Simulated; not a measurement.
# Te2Br4, r2SCAN: a self-consistent calculation at fixed positions

Program: an electronic-structure code (development build), plane waves with its own PAW datasets. The cell is a known structure type with other elements put in, then strained and with its atoms displaced. It was generated, and needn't be a real material.

## Input

Lengths are in Å, energies in eV and positions fractional. Keys for the starting density, mixing and convergence are left out.

```yaml
crystal:
  lattice:
    - [4.066652, 0.057497, -0.04078]
    - [0.057497, 3.99852, -0.040985]
    - [-0.115745, -0.116326, 11.251269]
  atoms:
    - { symbol: Te, position: [0.264506, 0.780983, 0.240356] }
    - { symbol: Te, position: [0.74224, 0.223361, 0.745071] }
    - { symbol: Br, position: [0.221661, 0.268503, 0.372965] }
    - { symbol: Br, position: [0.247972, 0.249779, 0.887571] }
    - { symbol: Br, position: [0.708016, 0.744215, 0.627793] }
    - { symbol: Br, position: [0.763451, 0.761856, 0.111973] }
kpoints:
  mp_grid: { grid: [5, 5, 2], shift: [0.0, 0.0, 0.5] }
magnetization:
  spin_polarized: false
scf:
  occupations: { method: gaussian, width: 0.0847 }
  lower_state_search: "off"
hamiltonian:
  pseudopotentials: { kind: paw }
  xc: r2scan
basis:
  ecutwfc: 500
```

## Result

- Free energy: -25154.5096 eV per cell, -4192.4183 eV per atom (its zero depends on the PAW datasets)
- Energy extrapolated to zero smearing: -25154.5024 eV per cell
- Valence electrons: 60
- k-points at the start of the run: 25
- Spin: not polarised

Electrons near each atom are the smooth valence density's integral over a sphere (radii in Å: Te 1.40, Br 1.40). The spheres may overlap, only waves up to 11 Å⁻¹ are summed, and the values aren't ionic charges.

| Atom | Electrons |
|---|---|
| Te 1 | 14.27 |
| Te 2 | 14.34 |
| Br 3 | 6.24 |
| Br 4 | 6.19 |
| Br 5 | 6.34 |
| Br 6 | 6.23 |

Long-wave Fourier components of the smooth valence density, as its integral over the cell times exp(-iG·r), in electrons:

| h k l | d, Å | Re | Im |
|---|---|---|---|
| 0 0 1 | 11.248 | 1.34 | 0.06 |
| 0 0 2 | 5.624 | -25.0 | -2.37 |
| 1 0 0 | 4.065 | -1.55 | -0.18 |
| 0 1 0 | 3.997 | 3.84 | -0.22 |
| 1 0 -1 | 3.847 | 23.1 | -0.04 |
| 1 0 1 | 3.799 | -21.9 | -1.91 |
| 0 1 -1 | 3.790 | -20.6 | 1.24 |
| 0 0 3 | 3.749 | 0.81 | -0.17 |
| 0 1 1 | 3.742 | 21.8 | 0.74 |
| 1 0 -2 | 3.326 | -11.1 | -1.44 |
| 0 1 -2 | 3.289 | -17.1 | 0.94 |
| 1 0 2 | 3.264 | 13.7 | 1.20 |
| 0 1 2 | 3.227 | 9.74 | -0.74 |
| 1 1 0 | 2.891 | 7.17 | -1.20 |

This state isn't known to be the ground state.
